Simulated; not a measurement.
# Ti2As2, r2SCAN: a self-consistent calculation at fixed positions

Program: an electronic-structure code (development build), plane waves with its own PAW datasets. The cell is a known structure type with other elements put in, at an estimated volume. It was generated, and needn't be a real material.

## Input

Lengths are in Å, energies in eV and positions fractional. Keys for the starting density, mixing and convergence are left out.

```yaml
crystal:
  lattice:
    - [5.16978995, 2.58489498, 2.58489498]
    - [2.58489498, 5.16978995, 2.58489498]
    - [2.58489498, 2.58489498, 5.16978995]
  atoms:
    - { symbol: Ti, position: [0.0, 0.0, 0.0], spin: 1.0 }
    - { symbol: Ti, position: [0.5, 0.5, 0.5], spin: -1.0 }
    - { symbol: As, position: [0.25, 0.25, 0.25] }
    - { symbol: As, position: [0.75, 0.75, 0.75] }
kpoints:
  mp_grid: { grid: [6, 6, 6], shift: [0.0, 0.0, 0.0] }
magnetization:
  spin_polarized: true
scf:
  occupations: { method: fermi_dirac, width: 0.0225 }
  lower_state_search: "off"
hamiltonian:
  pseudopotentials: { kind: paw }
  xc: r2scan
basis:
  ecutwfc: 500
```

## Result

- Free energy: -14741.7924 eV per cell, -3685.4481 eV per atom (its zero depends on the PAW datasets)
- Energy extrapolated to zero smearing: -14741.7905 eV per cell
- Valence electrons: 54
- k-points at the start of the run: 32
- Spin: collinear
- Total spin moment of the cell: about 0.0 μB

Electrons near each atom are the smooth valence density's integral over a sphere (radii in Å: Ti 1.40, As 1.40). The spheres may overlap, only waves up to 11 Å⁻¹ are summed, and the values aren't ionic charges. The spin moments are the program's own, from other spheres that don't overlap.

| Atom | Electrons | Spin moment, μB |
|---|---|---|
| Ti 1 | 10.96 | 0.32 |
| Ti 2 | 10.96 | -0.32 |
| As 3 | 14.44 | 0.00 |
| As 4 | 14.44 | 0.00 |

Long-wave Fourier components of the smooth valence density, as the integral over the cell of the density times exp(-iG·r), in electrons:

| h k l | d, Å | Re | Im |
|---|---|---|---|
| 2 2 2 | 2.985 | -5.72 | 0.00 |
| 1 0 1 | 2.985 | -5.72 | 0.00 |
| 0 1 1 | 2.985 | -5.72 | 0.00 |
| 1 1 0 | 2.985 | -5.72 | 0.00 |
| 1 2 1 | 2.585 | 30.8 | 0.00 |
| 2 1 1 | 2.585 | 30.8 | 0.00 |
| 1 1 2 | 2.585 | 30.8 | 0.00 |
| 3 2 3 | 1.828 | 21.4 | 0.00 |
| 2 3 3 | 1.828 | 21.4 | 0.00 |
| 3 3 2 | 1.828 | 21.4 | 0.00 |
| 0 1 -1 | 1.828 | 21.4 | 0.00 |
| 1 0 -1 | 1.828 | 21.4 | 0.00 |
| 1 -1 0 | 1.828 | 21.4 | 0.00 |
| 3 3 4 | 1.559 | -4.05 | 0.00 |

This state isn't known to be the ground state.
